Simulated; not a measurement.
# MnO6MoTl2, PBE +U: a self-consistent calculation at fixed positions

Program: an electronic-structure code (development build), plane waves with its own PAW datasets. The cell is a known structure type with other elements put in, then strained and with its atoms displaced. It was generated, and needn't be a real material.

## Input

Lengths are in Å, energies in eV and positions fractional. Keys for the starting density, mixing and convergence are left out.

```yaml
crystal:
  lattice:
    - [-0.065231, 4.002719, 4.066735]
    - [3.781462, 0.096022, 3.905483]
    - [4.001013, 4.061018, -0.12353]
  atoms:
    - { symbol: Mn, position: [0.979265, 0.029612, 0.98974] }
    - { symbol: O, position: [0.762987, 0.235284, 0.263784] }
    - { symbol: O, position: [0.265864, 0.729727, 0.247392] }
    - { symbol: O, position: [0.256779, 0.739526, 0.747574] }
    - { symbol: O, position: [0.731088, 0.266086, 0.732777] }
    - { symbol: O, position: [0.272113, 0.270504, 0.748242] }
    - { symbol: O, position: [0.739868, 0.734954, 0.261858] }
    - { symbol: Mo, position: [0.490679, 0.498841, 0.493568] }
    - { symbol: Tl, position: [0.255052, 0.252771, 0.253834] }
    - { symbol: Tl, position: [0.738729, 0.750892, 0.753022] }
kpoints:
  mp_grid: { grid: [4, 4, 4], shift: [0.0, 0.0, 0.0] }
magnetization:
  spin_polarized: true
scf:
  occupations: { method: fermi_dirac, width: 0.1395 }
hamiltonian:
  pseudopotentials: { kind: paw }
  xc: pbe
  hubbard:
    projectors: all-electron-ortho-atomic
    sites:
      - { species: Mn, l: d, u_eff: 2.66 }
      - { species: Mo, l: d, u_eff: 1.96 }
    double_counting: amf
basis:
  ecutwfc: 420
```

## Result

- Free energy: -35145.9828 eV per cell, -3514.5983 eV per atom (its zero depends on the PAW datasets)
- Energy extrapolated to zero smearing: -35145.9100 eV per cell
- Valence electrons: 91
- k-points at the start of the run: 36
- Spin: collinear, with every site's spin moment under 0.01 μB

Electrons near each atom are the smooth valence density's integral over a sphere (radii in Å: Mn 1.40, O 0.95, Mo 1.40, Tl 1.40). The spheres may overlap, only waves up to 11 Å⁻¹ are summed, and the values aren't ionic charges.

| Atom | Electrons |
|---|---|
| Mn 1 | 14.52 |
| O 2 | 5.69 |
| O 3 | 5.67 |
| O 4 | 5.64 |
| O 5 | 5.69 |
| O 6 | 5.71 |
| O 7 | 5.62 |
| Mo 8 | 13.87 |
| Tl 9 | 11.13 |
| Tl 10 | 11.15 |

Long-wave Fourier components of the smooth valence density, as its integral over the cell times exp(-iG·r), in electrons:

| h k l | d, Å | Re | Im |
|---|---|---|---|
| 0 0 1 | 4.755 | 0.43 | 0.39 |
| 1 0 0 | 4.660 | -1.08 | 1.04 |
| 1 1 1 | 4.562 | 0.41 | -0.81 |
| 0 1 0 | 4.415 | -0.45 | -2.27 |
| 1 1 0 | 4.040 | 14.0 | 0.79 |
| 1 0 1 | 3.981 | 13.6 | 0.83 |
| 0 1 1 | 3.914 | 13.5 | -0.58 |
| 1 0 -1 | 2.917 | 21.9 | 1.20 |
| 2 1 1 | 2.852 | 21.6 | 2.17 |
| 1 1 2 | 2.848 | 21.3 | -0.50 |
| 0 1 -1 | 2.820 | 21.0 | -1.26 |
| 1 -1 0 | 2.738 | 20.3 | 4.78 |
| 1 2 1 | 2.716 | 20.4 | -0.08 |
| 1 1 -1 | 2.477 | 3.54 | -1.31 |

This state isn't known to be the ground state.
